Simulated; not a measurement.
# Se2, PBE: a self-consistent calculation at fixed positions

Program: an electronic-structure code (development build), plane waves with its own PAW datasets. The system is an isolated atom, molecule or cluster in a periodic box.

## Input

Lengths are in Å, energies in eV and positions fractional. Keys for the starting density, mixing and convergence are left out.

```yaml
crystal:
  lattice:
    - [10.074274, 0.0, 0.0]
    - [0.0, 9.444219, 0.0]
    - [0.0, 0.0, 10.659582]
  atoms:
    - { symbol: Se, position: [0.63859, 0.821298, 0.447327] }
    - { symbol: Se, position: [0.489578, 0.683944, 0.203374] }
kpoints:
  mp_grid: { grid: [1, 1, 1], shift: [0.0, 0.0, 0.0] }
magnetization:
  spin_polarized: false
scf:
  occupations: { method: fermi_dirac }
  lower_state_search: "off"
hamiltonian:
  pseudopotentials: { kind: paw }
  xc: pbe
basis:
  ecutwfc: 420
```

## Result

- Free energy: -10933.5852 eV per cell, -5466.7926 eV per atom (its zero depends on the PAW datasets)
- Energy extrapolated to zero smearing: -10933.4340 eV per cell
- Valence electrons: 32
- k-points at the start of the run: 1
- Spin: not polarised

Electrons near each atom are the smooth valence density's integral over a sphere (radii in Å: Se 1.40). The spheres may overlap, only waves up to 11 Å⁻¹ are summed, and the values aren't ionic charges.

| Atom | Electrons |
|---|---|
| Se 1 | 14.43 |
| Se 2 | 14.43 |

Long-wave Fourier components of the smooth valence density, as its integral over the cell times exp(-iG·r), in electrons:

| h k l | d, Å | Re | Im |
|---|---|---|---|
| 0 0 1 | 10.660 | -10.2 | -19.8 |
| 1 0 0 | 10.074 | -25.2 | 10.7 |
| 0 1 0 | 9.444 | 0.46 | 27.7 |
| 1 0 1 | 7.322 | 7.60 | 6.33 |
| 1 0 -1 | 7.322 | 1.99 | -28.1 |
| 0 1 1 | 7.069 | 9.56 | -5.10 |
| 0 1 -1 | 7.069 | -24.8 | -12.2 |
| 1 1 0 | 6.890 | -7.43 | -16.7 |
| 1 -1 0 | 6.890 | 11.0 | 27.0 |
| 1 1 1 | 5.787 | 1.60 | -1.98 |
| 1 1 -1 | 5.787 | 27.9 | 1.51 |
| 1 -1 1 | 5.787 | 12.8 | -14.9 |
| 1 -1 -1 | 5.787 | -21.0 | -1.83 |
| 0 0 2 | 5.330 | -0.69 | 0.96 |

This state isn't known to be the ground state.
